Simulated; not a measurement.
# TaGa3, PBE: a self-consistent calculation at fixed positions

Program: an electronic-structure code (development build), plane waves with its own PAW datasets. The cell is strained, with displaced atoms. It was generated, and needn't be a real material.

## Input

Lengths are in Å, energies in eV and positions fractional. Keys for the starting density, mixing and convergence are left out.

```yaml
crystal:
  lattice:
    - [0.034862, 3.581203, 0.033178]
    - [3.713649, 0.034862, 0.013402]
    - [1.858742, 1.769626, -4.19574]
  atoms:
    - { symbol: Ta, position: [0.984926, 0.006685, 0.017803] }
    - { symbol: Ga, position: [0.483365, 0.490456, 0.998884] }
    - { symbol: Ga, position: [0.273458, 0.743355, 0.484943] }
    - { symbol: Ga, position: [0.717589, 0.245208, 0.548092] }
kpoints:
  mp_grid: { grid: [5, 5, 4], shift: [0.0, 0.5, 0.0] }
magnetization:
  spin_polarized: false
scf:
  occupations: { method: cold, width: 0.0179 }
  lower_state_search: "off"
hamiltonian:
  pseudopotentials: { kind: paw }
  xc: pbe
basis:
  ecutwfc: 420
```

## Result

- Free energy: -21281.0232 eV per cell, -5320.2558 eV per atom (its zero depends on the PAW datasets)
- Energy extrapolated to zero smearing: -21281.0232 eV per cell
- Valence electrons: 52
- k-points at the start of the run: 51
- Spin: not polarised

Electrons near each atom are the smooth valence density's integral over a sphere (radii in Å: Ta 1.40, Ga 1.40). The spheres may overlap, only waves up to 11 Å⁻¹ are summed, and the values aren't ionic charges.

| Atom | Electrons |
|---|---|
| Ta 1 | 11.57 |
| Ga 2 | 12.64 |
| Ga 3 | 12.54 |
| Ga 4 | 12.57 |

Long-wave Fourier components of the smooth valence density, as its integral over the cell times exp(-iG·r), in electrons:

| h k l | d, Å | Re | Im |
|---|---|---|---|
| 0 0 1 | 4.218 | -1.10 | 1.21 |
| 0 1 0 | 3.407 | -2.18 | -0.93 |
| 0 1 1 | 3.390 | 1.77 | -2.09 |
| 1 0 0 | 3.318 | -5.48 | -0.39 |
| 1 0 1 | 3.274 | -2.57 | -1.15 |
| 1 1 1 | 2.602 | -2.99 | 1.77 |
| 1 -1 0 | 2.553 | -2.73 | 1.23 |
| 0 1 -1 | 2.249 | -6.22 | -0.52 |
| 0 1 2 | 2.234 | -9.34 | -0.65 |
| 1 1 0 | 2.233 | 26.5 | 2.40 |
| 1 0 -1 | 2.232 | 2.05 | 0.83 |
| 1 1 2 | 2.197 | 25.7 | -1.45 |
| 1 0 2 | 2.192 | -0.19 | -1.99 |
| 1 -1 -1 | 2.192 | 25.1 | 2.59 |

This state isn't known to be the ground state.
